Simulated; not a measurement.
# Sc4F4In4, r2SCAN: a self-consistent calculation at fixed positions

Program: an electronic-structure code (development build), plane waves with its own PAW datasets. The cell is a known structure type with other elements put in, at an estimated volume. It was generated, and needn't be a real material.

## Input

Lengths are in Å, energies in eV and positions fractional. Keys for the starting density, mixing and convergence are left out.

```yaml
crystal:
  lattice:
    - [5.9123, 0.0, 0.0]
    - [0.0, 5.889416, 0.0]
    - [-1.011773, 0.0, 5.919132]
  atoms:
    - { symbol: Sc, position: [0.30785, 0.02654, 0.21255] }
    - { symbol: Sc, position: [0.69215, 0.52654, 0.28745] }
    - { symbol: Sc, position: [0.69215, 0.97346, 0.78745] }
    - { symbol: Sc, position: [0.30785, 0.47346, 0.71255] }
    - { symbol: F, position: [0.45597, 0.7531, 0.48786] }
    - { symbol: F, position: [0.54403, 0.2531, 0.01214] }
    - { symbol: F, position: [0.54403, 0.2469, 0.51214] }
    - { symbol: F, position: [0.45597, 0.7469, 0.98786] }
    - { symbol: In, position: [0.05622, 0.32448, 0.34253] }
    - { symbol: In, position: [0.94378, 0.82448, 0.15747] }
    - { symbol: In, position: [0.94378, 0.67552, 0.65747] }
    - { symbol: In, position: [0.05622, 0.17552, 0.84253] }
kpoints:
  mp_grid: { grid: [3, 3, 3], shift: [0.0, 0.0, 0.0] }
magnetization:
  spin_polarized: false
scf:
  occupations: { method: fermi_dirac }
  lower_state_search: "off"
hamiltonian:
  pseudopotentials: { kind: paw }
  xc: r2scan
basis:
  ecutwfc: 500
```

## Result

- Free energy: -34248.7371 eV per cell, -2854.0614 eV per atom (its zero depends on the PAW datasets)
- Energy extrapolated to zero smearing: -34248.6055 eV per cell
- Valence electrons: 124
- k-points at the start of the run: 10
- Spin: not polarised

Electrons near each atom are the smooth valence density's integral over a sphere (radii in Å: Sc 1.40, F 0.96, In 1.40). The spheres may overlap, only waves up to 11 Å⁻¹ are summed, and the values aren't ionic charges.

| Atom | Electrons |
|---|---|
| Sc 1 | 9.77 |
| Sc 2 | 9.77 |
| Sc 3 | 9.77 |
| Sc 4 | 9.77 |
| F 5 | 6.73 |
| F 6 | 6.73 |
| F 7 | 6.73 |
| F 8 | 6.73 |
| In 9 | 11.93 |
| In 10 | 11.93 |
| In 11 | 11.93 |
| In 12 | 11.93 |

Long-wave Fourier components of the smooth valence density, as its integral over the cell times exp(-iG·r), in electrons:

| h k l | d, Å | Re | Im |
|---|---|---|---|
| 1 0 0 | 5.828 | 3.60 | 0.00 |
| 0 1 1 | 4.175 | 16.4 | 0.00 |
| 0 1 -1 | 4.175 | 16.4 | 0.00 |
| 1 1 0 | 4.143 | -10.2 | 0.00 |
| 1 -1 0 | 4.143 | 10.2 | 0.00 |
| 1 1 -1 | 3.603 | 27.7 | 0.00 |
| 1 -1 -1 | 3.603 | 27.7 | 0.00 |
| 1 1 1 | 3.218 | -14.0 | 0.00 |
| 1 -1 1 | 3.218 | -14.0 | 0.00 |
| 0 0 2 | 2.960 | -12.7 | 0.00 |
| 0 2 0 | 2.945 | -16.0 | 0.00 |
| 2 0 0 | 2.914 | 22.0 | 0.00 |
| 1 0 -2 | 2.839 | -23.1 | 0.00 |
| 0 1 2 | 2.644 | 17.1 | 0.00 |

This state isn't known to be the ground state.
